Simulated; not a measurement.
# Fe4Al4, PBE: a self-consistent calculation at fixed positions

Program: an electronic-structure code (development build), plane waves with its own PAW datasets. The cell is strained, with displaced atoms. It was generated, and needn't be a real material.

## Input

Lengths are in Å, energies in eV and positions fractional. Keys for the starting density, mixing and convergence are left out.

```yaml
crystal:
  lattice:
    - [5.764218, 3.007157, -0.026719]
    - [0.145904, 5.722506, 0.128512]
    - [-0.045487, 0.064256, 2.819601]
  atoms:
    - { symbol: Fe, position: [0.272689, 0.116084, 0.471184] }
    - { symbol: Fe, position: [0.259317, 0.629859, 0.480205] }
    - { symbol: Fe, position: [0.75839, 0.359274, 0.53502] }
    - { symbol: Fe, position: [0.755529, 0.859668, 0.482203] }
    - { symbol: Al, position: [0.005242, 0.995562, 0.944004] }
    - { symbol: Al, position: [0.00725, 0.515399, 0.988173] }
    - { symbol: Al, position: [0.497916, 0.241348, 0.999091] }
    - { symbol: Al, position: [0.504174, 0.748033, 0.968036] }
kpoints:
  mp_grid: { grid: [3, 4, 6], shift: [0.5, 0.5, 0.5] }
magnetization:
  spin_polarized: false
scf:
  occupations: { method: fermi_dirac }
  lower_state_search: "off"
hamiltonian:
  pseudopotentials: { kind: paw }
  xc: pbe
basis:
  ecutwfc: 420
```

## Result

- Free energy: -20073.6794 eV per cell, -2509.2099 eV per atom (its zero depends on the PAW datasets)
- Energy extrapolated to zero smearing: -20073.5092 eV per cell
- Valence electrons: 76
- k-points at the start of the run: 36
- Spin: not polarised

Electrons near each atom are the smooth valence density's integral over a sphere (radii in Å: Fe 1.40, Al 1.40). The spheres may overlap, only waves up to 11 Å⁻¹ are summed, and the values aren't ionic charges.

| Atom | Electrons |
|---|---|
| Fe 1 | 16.21 |
| Fe 2 | 16.23 |
| Fe 3 | 16.11 |
| Fe 4 | 16.25 |
| Al 5 | 2.89 |
| Al 6 | 2.82 |
| Al 7 | 2.87 |
| Al 8 | 2.90 |

Long-wave Fourier components of the smooth valence density, as its integral over the cell times exp(-iG·r), in electrons:

| h k l | d, Å | Re | Im |
|---|---|---|---|
| 1 0 0 | 5.683 | -1.65 | 0.01 |
| 1 1 0 | 5.214 | -0.26 | 0.07 |
| 0 1 0 | 5.000 | 0.97 | 1.09 |
| 2 1 0 | 3.236 | 1.23 | 0.40 |
| 1 -1 0 | 3.084 | -1.73 | -1.14 |
| 1 2 0 | 2.856 | -42.6 | -1.78 |
| 2 0 0 | 2.842 | -42.2 | 6.36 |
| 0 0 1 | 2.816 | -42.0 | -1.87 |
| 2 2 0 | 2.607 | 5.97 | -0.34 |
| 1 0 -1 | 2.558 | 5.42 | -0.54 |
| 0 1 1 | 2.514 | 1.57 | -3.38 |
| 1 1 1 | 2.506 | 2.08 | 3.01 |
| 0 2 0 | 2.500 | -3.47 | -0.39 |
| 1 0 1 | 2.490 | -3.05 | 0.42 |

This state isn't known to be the ground state.
